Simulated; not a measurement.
# Mo4Li4S8, PBE +U: a self-consistent calculation at fixed positions

Program: an electronic-structure code (development build), plane waves with its own PAW datasets. The cell is strained, with displaced atoms. It was generated, and needn't be a real material. It carries a charge of -1 e.

## Input

Lengths are in Å, energies in eV and positions fractional. Keys for the starting density, mixing and convergence are left out.

```yaml
crystal:
  lattice:
    - [3.767656, 5.349142, -0.030239]
    - [-3.213469, 5.357144, 0.062837]
    - [0.017958, 0.250322, 6.040266]
  atoms:
    - { symbol: Mo, position: [0.519167, 0.231361, 0.506201], spin: 2.0 }
    - { symbol: Mo, position: [0.511437, 0.784825, 0.467445], spin: -2.0 }
    - { symbol: Li, position: [0.025577, 0.705288, 0.023354] }
    - { symbol: Li, position: [0.963303, 0.280362, 0.99231] }
    - { symbol: Mo, position: [0.922348, 0.813027, 0.502035], spin: 2.0 }
    - { symbol: Mo, position: [0.075418, 0.181199, 0.527565], spin: -2.0 }
    - { symbol: S, position: [0.07644, 0.445575, 0.779853] }
    - { symbol: S, position: [0.915064, 0.558039, 0.241563] }
    - { symbol: S, position: [0.646876, 0.891224, 0.786933] }
    - { symbol: S, position: [0.337001, 0.084228, 0.230052] }
    - { symbol: S, position: [0.134387, 0.872918, 0.771679] }
    - { symbol: S, position: [0.858362, 0.121281, 0.227253] }
    - { symbol: S, position: [0.687276, 0.390248, 0.744534] }
    - { symbol: S, position: [0.317284, 0.634186, 0.260359] }
    - { symbol: Li, position: [0.533908, 0.188246, 0.024757] }
    - { symbol: Li, position: [0.462322, 0.796225, 0.011966] }
kpoints:
  mp_grid: { grid: [3, 3, 3], shift: [0.0, 0.5, 0.0] }
magnetization:
  spin_polarized: true
scf:
  occupations: { method: fermi_dirac }
hamiltonian:
  pseudopotentials: { kind: paw }
  xc: pbe
  hubbard:
    sites: [{ species: Mo, l: d, u_eff: 2.54 }]
    projectors: all-electron-ortho-atomic
total_charge: -1
basis:
  ecutwfc: 420
```

## Result

- Free energy: -27842.0068 eV per cell, -1740.1254 eV per atom (its zero depends on the PAW datasets)
- Energy extrapolated to zero smearing: -27841.9518 eV per cell
- Valence electrons: 117
- k-points at the start of the run: 14
- Spin: collinear
- Total spin moment of the cell: about -0.4 μB

Electrons near each atom are the smooth valence density's integral over a sphere (radii in Å: Mo 1.40, Li 1.40, S 1.32). The spheres may overlap, only waves up to 11 Å⁻¹ are summed, and the values aren't ionic charges. The spin moments are the program's own, from other spheres that don't overlap.

| Atom | Electrons | Spin moment, μB |
|---|---|---|
| Mo 1 | 12.71 | 1.16 |
| Mo 2 | 13.02 | -0.97 |
| Li 3 | 4.38 | 0.00 |
| Li 4 | 4.39 | 0.00 |
| Mo 5 | 13.08 | -0.15 |
| Mo 6 | 13.03 | -0.14 |
| S 7 | 5.67 | -0.04 |
| S 8 | 5.68 | 0.01 |
| S 9 | 5.73 | -0.01 |
| S 10 | 5.89 | -0.01 |
| S 11 | 5.73 | 0.01 |
| S 12 | 5.64 | -0.01 |
| S 13 | 5.58 | 0.02 |
| S 14 | 5.61 | -0.01 |
| Li 15 | 3.52 | -0.01 |
| Li 16 | 3.84 | 0.00 |

Long-wave Fourier components of the smooth valence density, as the integral over the cell of the density times exp(-iG·r), in electrons:

| h k l | d, Å | Re | Im |
|---|---|---|---|
| 0 0 1 | 6.039 | -33.1 | -0.73 |
| 1 0 0 | 5.982 | 3.00 | 2.68 |
| 0 1 0 | 5.709 | 12.5 | 1.40 |
| 1 1 0 | 5.348 | -5.53 | -1.29 |
| 1 0 1 | 4.281 | 0.03 | 1.85 |
| 0 1 1 | 4.222 | -7.38 | -0.47 |
| 1 0 -1 | 4.220 | 6.21 | -5.49 |
| 1 1 1 | 4.096 | 1.58 | -0.49 |
| 0 1 -1 | 4.079 | -12.1 | 0.72 |
| 1 1 -1 | 3.917 | 2.27 | -0.90 |
| 1 -1 0 | 3.486 | -0.60 | -0.17 |
| 2 1 0 | 3.242 | -6.54 | -0.43 |
| 1 2 0 | 3.111 | -1.06 | -3.72 |
| 1 -1 -1 | 3.036 | -14.8 | -1.17 |

This state isn't known to be the ground state.
